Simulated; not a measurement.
# Au2Cu2P2Ta2, PBE: a self-consistent calculation at fixed positions

Program: an electronic-structure code (development build), plane waves with its own PAW datasets. The cell is a known structure type with other elements put in, then strained and with its atoms displaced. It was generated, and needn't be a real material.

## Input

Lengths are in Å, energies in eV and positions fractional. Keys for the starting density, mixing and convergence are left out.

```yaml
crystal:
  lattice:
    - [3.961491, 0.017889, 0.07599]
    - [0.017889, 3.893765, 0.059185]
    - [0.164923, 0.12845, 8.401128]
  atoms:
    - { symbol: Au, position: [0.248074, 0.240552, 0.661282] }
    - { symbol: Au, position: [0.753772, 0.747936, 0.336116] }
    - { symbol: Cu, position: [0.764933, 0.254507, 0.980739] }
    - { symbol: Cu, position: [0.25687, 0.757399, 0.004978] }
    - { symbol: P, position: [0.247753, 0.2497, 0.173542] }
    - { symbol: P, position: [0.751067, 0.75875, 0.816361] }
    - { symbol: Ta, position: [0.757036, 0.246827, 0.512699] }
    - { symbol: Ta, position: [0.231663, 0.729078, 0.494108] }
kpoints:
  mp_grid: { grid: [5, 5, 2], shift: [0.5, 0.5, 0.0] }
magnetization:
  spin_polarized: false
scf:
  occupations: { method: fermi_dirac }
  lower_state_search: "off"
hamiltonian:
  pseudopotentials: { kind: paw }
  xc: pbe
basis:
  ecutwfc: 420
```

## Result

- Free energy: -60916.1436 eV per cell, -7614.5179 eV per atom (its zero depends on the PAW datasets)
- Energy extrapolated to zero smearing: -60916.0567 eV per cell
- Valence electrons: 112
- k-points at the start of the run: 26
- Spin: not polarised

Electrons near each atom are the smooth valence density's integral over a sphere (radii in Å: Au 1.40, Cu 1.40, P 1.39, Ta 1.40). The spheres may overlap, only waves up to 11 Å⁻¹ are summed, and the values aren't ionic charges.

| Atom | Electrons |
|---|---|
| Au 1 | 18.64 |
| Au 2 | 18.49 |
| Cu 3 | 18.54 |
| Cu 4 | 18.54 |
| P 5 | 4.39 |
| P 6 | 4.44 |
| Ta 7 | 12.12 |
| Ta 8 | 12.11 |

Long-wave Fourier components of the smooth valence density, as its integral over the cell times exp(-iG·r), in electrons:

| h k l | d, Å | Re | Im |
|---|---|---|---|
| 0 0 1 | 8.393 | -1.82 | 2.09 |
| 0 0 2 | 4.197 | 33.2 | 1.68 |
| 1 0 0 | 3.959 | 2.76 | 0.00 |
| 0 1 0 | 3.892 | 0.11 | -0.07 |
| 1 0 1 | 3.635 | 14.4 | -0.11 |
| 0 1 1 | 3.573 | 22.5 | 1.07 |
| 1 0 -1 | 3.529 | -15.7 | -0.19 |
| 0 1 -1 | 3.491 | -20.5 | -0.71 |
| 1 0 2 | 2.937 | -24.3 | -0.49 |
| 0 1 2 | 2.898 | -20.5 | -0.99 |
| 1 0 -2 | 2.826 | 26.4 | -1.39 |
| 0 1 -2 | 2.812 | 18.4 | 0.79 |
| 0 0 3 | 2.798 | 33.9 | 4.74 |
| 1 1 0 | 2.787 | 15.1 | -2.22 |

This state isn't known to be the ground state.
